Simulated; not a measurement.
# Ba2ScReO6, PBE +U: a self-consistent calculation at fixed positions

Program: an electronic-structure code (development build), plane waves with its own PAW datasets. The cell is a known structure type with other elements put in, at an estimated volume. It was generated, and needn't be a real material.

## Input

Lengths are in Å, energies in eV and positions fractional. Keys for the starting density, mixing and convergence are left out.

```yaml
crystal:
  lattice:
    - [0.0, 4.096596, 4.096596]
    - [4.096596, 0.0, 4.096596]
    - [4.096596, 4.096596, 0.0]
  atoms:
    - { symbol: Ba, position: [0.25, 0.25, 0.25] }
    - { symbol: Ba, position: [0.75, 0.75, 0.75] }
    - { symbol: Sc, position: [0.5, 0.5, 0.5] }
    - { symbol: Re, position: [0.0, 0.0, 0.0], spin: 2.0 }
    - { symbol: O, position: [0.75, 0.25, 0.25] }
    - { symbol: O, position: [0.25, 0.75, 0.25] }
    - { symbol: O, position: [0.25, 0.75, 0.75] }
    - { symbol: O, position: [0.75, 0.25, 0.75] }
    - { symbol: O, position: [0.25, 0.25, 0.75] }
    - { symbol: O, position: [0.75, 0.75, 0.25] }
kpoints:
  mp_grid: { grid: [4, 4, 4], shift: [0.0, 0.0, 0.0] }
magnetization:
  spin_polarized: true
scf:
  occupations: { method: gaussian, width: 0.0773 }
  lower_state_search: "off"
hamiltonian:
  pseudopotentials: { kind: paw }
  xc: pbe
  hubbard:
    projectors: all-electron-ortho-atomic
    sites: [{ l: d, u_eff: 1.55, site: 3 }]
    double_counting: amf
basis:
  ecutwfc: 420
```

## Result

- Free energy: -28319.1285 eV per cell, -2831.9129 eV per atom (its zero depends on the PAW datasets)
- Energy extrapolated to zero smearing: -28319.1251 eV per cell
- Valence electrons: 82
- k-points at the start of the run: 8
- Spin: collinear
- Total spin moment of the cell: about 2.0 μB

Electrons near each atom are the smooth valence density's integral over a sphere (radii in Å: Ba 1.40, Sc 1.40, Re 1.40, O 0.95). The spheres may overlap, only waves up to 11 Å⁻¹ are summed, and the values aren't ionic charges. The spin moments are the program's own, from other spheres that don't overlap.

| Atom | Electrons | Spin moment, μB |
|---|---|---|
| Ba 1 | 7.41 | 0.01 |
| Ba 2 | 7.41 | 0.01 |
| Sc 3 | 10.38 | 0.03 |
| Re 4 | 13.82 | 0.94 |
| O 5 | 5.70 | 0.05 |
| O 6 | 5.70 | 0.05 |
| O 7 | 5.70 | 0.05 |
| O 8 | 5.70 | 0.05 |
| O 9 | 5.70 | 0.05 |
| O 10 | 5.70 | 0.05 |

Eigenvalues of the Hubbard occupation matrices (spin up; spin down):

- Re 4 5d: 0.40 0.40 0.81 0.81 0.81; 0.32 0.32 0.32 0.39 0.39

Long-wave Fourier components of the smooth valence density, as its integral over the cell times exp(-iG·r), in electrons:

| h k l | d, Å | Re | Im |
|---|---|---|---|
| 0 0 1 | 4.730 | 2.84 | 0.00 |
| 0 1 0 | 4.730 | 2.84 | 0.00 |
| 1 0 0 | 4.730 | 2.84 | 0.00 |
| 1 1 1 | 4.730 | 2.84 | 0.00 |
| 0 1 1 | 4.097 | 17.8 | 0.00 |
| 1 0 1 | 4.097 | 17.8 | 0.00 |
| 1 1 0 | 4.097 | 17.8 | 0.00 |
| 0 1 -1 | 2.897 | 11.4 | 0.00 |
| 1 0 -1 | 2.897 | 11.4 | 0.00 |
| 1 1 2 | 2.897 | 11.4 | 0.00 |
| 1 2 1 | 2.897 | 11.4 | 0.00 |
| 1 -1 0 | 2.897 | 11.4 | 0.00 |
| 2 1 1 | 2.897 | 11.4 | 0.00 |
| 0 1 2 | 2.470 | 1.11 | 0.00 |

This state isn't known to be the ground state.
